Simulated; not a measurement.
# Pd2Sb2Mn2Ba2F4, revPBE: a self-consistent calculation at fixed positions

Program: an electronic-structure code (development build), plane waves with its own PAW datasets. The cell is a stack of two films. It was generated, and needn't be a real material.

## Input

Lengths are in Å, energies in eV and positions fractional. Keys for the starting density, mixing and convergence are left out.

```yaml
crystal:
  lattice:
    - [4.682827, 0.084308, 0.035454]
    - [2.414427, 3.739169, -0.029869]
    - [0.12147, -0.188296, 14.865223]
  atoms:
    - { symbol: Pd, position: [0.352038, 0.772022, 0.177194] }
    - { symbol: Pd, position: [0.681674, 0.100254, 0.42953] }
    - { symbol: Sb, position: [0.715016, 0.08942, 0.060762] }
    - { symbol: Sb, position: [0.975215, 0.484053, 0.300925] }
    - { symbol: Mn, position: [0.024766, 0.453207, 0.123581] }
    - { symbol: Mn, position: [0.381097, 0.775079, 0.363525] }
    - { symbol: Ba, position: [0.364684, 0.85383, 0.638682] }
    - { symbol: Ba, position: [0.672515, 0.227392, 0.873352] }
    - { symbol: F, position: [0.688019, 0.208471, 0.69558] }
    - { symbol: F, position: [0.013192, 0.510329, 0.930112] }
    - { symbol: F, position: [0.015933, 0.53392, 0.572019] }
    - { symbol: F, position: [0.334374, 0.867991, 0.810532] }
kpoints:
  mp_grid: { grid: [5, 5, 2], shift: [0.5, 0.0, 0.0] }
magnetization:
  spin_polarized: false
scf:
  occupations: { method: fermi_dirac, width: 0.0781 }
  lower_state_search: "off"
hamiltonian:
  pseudopotentials: { kind: paw }
  xc: revpbe
basis:
  ecutwfc: 420
```

## Result

- Free energy: -49900.3414 eV per cell, -4158.3618 eV per atom (its zero depends on the PAW datasets)
- Energy extrapolated to zero smearing: -49900.2007 eV per cell
- Valence electrons: 144
- k-points at the start of the run: 26
- Spin: not polarised

Electrons near each atom are the smooth valence density's integral over a sphere (radii in Å: Pd 1.40, Sb 1.40, Mn 1.40, Ba 1.40, F 0.96). The spheres may overlap, only waves up to 11 Å⁻¹ are summed, and the values aren't ionic charges.

| Atom | Electrons |
|---|---|
| Pd 1 | 17.14 |
| Pd 2 | 17.03 |
| Sb 3 | 13.17 |
| Sb 4 | 13.10 |
| Mn 5 | 14.38 |
| Mn 6 | 14.28 |
| Ba 7 | 7.36 |
| Ba 8 | 7.43 |
| F 9 | 6.71 |
| F 10 | 6.68 |
| F 11 | 6.66 |
| F 12 | 6.72 |

Long-wave Fourier components of the smooth valence density, as its integral over the cell times exp(-iG·r), in electrons:

| h k l | d, Å | Re | Im |
|---|---|---|---|
| 0 0 1 | 14.860 | 2.49 | -31.2 |
| 0 0 2 | 7.430 | -5.66 | -1.36 |
| 0 0 3 | 4.953 | -0.94 | -17.9 |
| 1 1 0 | 4.023 | 0.60 | -1.65 |
| 1 0 0 | 3.887 | -1.65 | 3.66 |
| 1 1 1 | 3.884 | -11.1 | 6.58 |
| 1 1 -1 | 3.883 | 4.66 | -6.67 |
| 1 0 1 | 3.786 | 3.55 | -6.18 |
| 1 0 -1 | 3.736 | 16.6 | 3.26 |
| 0 0 4 | 3.715 | -35.9 | 3.45 |
| 0 1 0 | 3.694 | -0.91 | 6.18 |
| 0 1 -1 | 3.607 | -19.9 | -13.7 |
| 0 1 1 | 3.563 | 5.60 | 4.80 |
| 1 1 2 | 3.538 | -8.82 | 32.6 |

This state isn't known to be the ground state.
